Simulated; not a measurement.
# CoLu4In2, a composed functional: a self-consistent calculation at fixed positions

Program: an electronic-structure code (development build), plane waves with its own PAW datasets. The cell is a known structure type with other elements put in, at an estimated volume. It was generated, and needn't be a real material.

## Input

Lengths are in Å, energies in eV and positions fractional. Keys for the starting density, mixing and convergence are left out.

```yaml
crystal:
  lattice:
    - [0.0, 4.76717177, 0.0]
    - [4.76717177, 0.0, 0.0]
    - [2.38358538, 2.38358538, -7.27665268]
  atoms:
    - { symbol: Co, position: [0.0, 0.0, 0.0] }
    - { symbol: Lu, position: [0.5, 0.0, 0.0] }
    - { symbol: Lu, position: [0.0, 0.5, 0.0] }
    - { symbol: In, position: [0.3529, 0.3529, 0.2942] }
    - { symbol: In, position: [0.6471, 0.6471, 0.7058] }
    - { symbol: Lu, position: [0.75, 0.25, 0.5] }
    - { symbol: Lu, position: [0.25, 0.75, 0.5] }
kpoints:
  mp_grid: { grid: [4, 4, 3], shift: [0.0, 0.0, 0.5] }
magnetization:
  spin_polarized: false
scf:
  occupations: { method: fermi_dirac }
  lower_state_search: "off"
hamiltonian:
  pseudopotentials: { kind: paw }
  xc: { exchange: r2scan, correlation: pbe }
basis:
  ecutwfc: 500
```

## Result

- Free energy: -75317.2155 eV per cell, -10759.6022 eV per atom (its zero depends on the PAW datasets)
- Energy extrapolated to zero smearing: -75317.1347 eV per cell
- Valence electrons: 143
- k-points at the start of the run: 17
- Spin: not polarised

Electrons near each atom are the smooth valence density's integral over a sphere (radii in Å: Co 1.39, Lu 1.40, In 1.40). The spheres may overlap, only waves up to 11 Å⁻¹ are summed, and the values aren't ionic charges.

| Atom | Electrons |
|---|---|
| Co 1 | 17.02 |
| Lu 2 | 23.09 |
| Lu 3 | 23.09 |
| In 4 | 11.89 |
| In 5 | 11.89 |
| Lu 6 | 22.98 |
| Lu 7 | 22.98 |

Long-wave Fourier components of the smooth valence density, as its integral over the cell times exp(-iG·r), in electrons:

| h k l | d, Å | Re | Im |
|---|---|---|---|
| 0 0 1 | 7.277 | 9.73 | 0.00 |
| 0 1 0 | 4.530 | 2.77 | 0.00 |
| 0 1 1 | 4.530 | 2.77 | 0.00 |
| 1 0 0 | 4.530 | 2.77 | 0.00 |
| 1 0 1 | 4.530 | 2.77 | 0.00 |
| 0 0 2 | 3.638 | 74.6 | 0.00 |
| 0 1 -1 | 3.400 | 29.2 | 0.00 |
| 1 0 -1 | 3.400 | 29.2 | 0.00 |
| 0 1 2 | 3.400 | 29.2 | 0.00 |
| 1 0 2 | 3.400 | 29.2 | 0.00 |
| 1 -1 0 | 3.371 | -42.7 | 0.00 |
| 1 1 1 | 3.371 | -42.7 | 0.00 |
| 1 1 0 | 3.059 | 8.46 | 0.00 |
| 1 -1 1 | 3.059 | 8.46 | 0.00 |

This state isn't known to be the ground state.
